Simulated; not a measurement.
# NiMn3Si4N8, a composed functional: a self-consistent calculation at fixed positions

Program: an electronic-structure code (development build), plane waves with its own PAW datasets. The cell is a crystal's, with a point defect. It was generated, and needn't be a real material.

## Input

Lengths are in Å, energies in eV and positions fractional. Keys for the starting density, mixing and convergence are left out.

```yaml
crystal:
  lattice:
    - [5.226053, -0.017408, 0.003951]
    - [-0.021598, 6.437788, -0.044086]
    - [0.003817, -0.034329, 4.965237]
  atoms:
    - { symbol: Ni, position: [0.075205, 0.631554, 0.017497] }
    - { symbol: Mn, position: [0.93338, 0.391876, 0.501953] }
    - { symbol: Mn, position: [0.409446, 0.12239, 0.478485] }
    - { symbol: Mn, position: [0.559108, 0.871728, 0.980704] }
    - { symbol: Si, position: [0.082181, 0.109984, 0.028613] }
    - { symbol: Si, position: [0.925772, 0.831378, 0.500036] }
    - { symbol: Si, position: [0.415473, 0.662116, 0.489158] }
    - { symbol: Si, position: [0.61305, 0.394112, 0.007126] }
    - { symbol: "N", position: [0.060462, 0.062645, 0.344469] }
    - { symbol: "N", position: [0.932951, 0.916809, 0.88053] }
    - { symbol: "N", position: [0.453877, 0.593736, 0.853117] }
    - { symbol: "N", position: [0.561695, 0.436959, 0.339917] }
    - { symbol: "N", position: [0.100498, 0.650917, 0.431053] }
    - { symbol: "N", position: [0.911622, 0.324729, 0.883652] }
    - { symbol: "N", position: [0.356159, 0.143996, 0.92158] }
    - { symbol: "N", position: [0.617236, 0.845531, 0.414062] }
kpoints:
  mp_grid: { grid: [4, 3, 4], shift: [0.5, 0.0, 0.0] }
magnetization:
  spin_polarized: false
scf:
  occupations: { method: fermi_dirac }
  lower_state_search: "off"
hamiltonian:
  pseudopotentials: { kind: paw }
  xc: { exchange: b88, correlation: lyp }
basis:
  ecutwfc: 420
```

## Result

- Free energy: -23208.2306 eV per cell, -1450.5144 eV per atom (its zero depends on the PAW datasets)
- Energy extrapolated to zero smearing: -23207.9915 eV per cell
- Valence electrons: 119
- k-points at the start of the run: 24
- Spin: not polarised

Electrons near each atom are the smooth valence density's integral over a sphere (radii in Å: Ni 1.38, Mn 1.40, Si 1.40, N 1.02). The spheres may overlap, only waves up to 11 Å⁻¹ are summed, and the values aren't ionic charges.

| Atom | Electrons |
|---|---|
| Ni 1 | 17.66 |
| Mn 2 | 14.82 |
| Mn 3 | 14.53 |
| Mn 4 | 14.77 |
| Si 5 | 6.95 |
| Si 6 | 5.99 |
| Si 7 | 5.80 |
| Si 8 | 5.22 |
| N 9 | 5.25 |
| N 10 | 5.15 |
| N 11 | 5.13 |
| N 12 | 5.15 |
| N 13 | 5.51 |
| N 14 | 5.14 |
| N 15 | 5.15 |
| N 16 | 5.32 |

Long-wave Fourier components of the smooth valence density, as its integral over the cell times exp(-iG·r), in electrons:

| h k l | d, Å | Re | Im |
|---|---|---|---|
| 0 1 0 | 6.437 | -1.99 | 6.59 |
| 1 0 0 | 5.226 | 4.75 | -4.38 |
| 0 0 1 | 4.965 | 3.56 | -2.41 |
| 1 -1 0 | 4.071 | -21.5 | -2.64 |
| 1 1 0 | 4.044 | -22.3 | -1.22 |
| 0 1 -1 | 3.958 | 0.01 | 22.9 |
| 0 1 1 | 3.905 | 0.61 | 23.4 |
| 1 0 1 | 3.602 | -0.09 | -2.24 |
| 1 0 -1 | 3.597 | 3.81 | -0.95 |
| 0 2 0 | 3.219 | 3.38 | -4.44 |
| 1 -1 1 | 3.163 | -7.54 | 9.72 |
| 1 1 -1 | 3.147 | 0.23 | 12.5 |
| 1 -1 -1 | 3.133 | 3.32 | 10.6 |
| 1 1 1 | 3.124 | 5.12 | 11.9 |

This state isn't known to be the ground state.
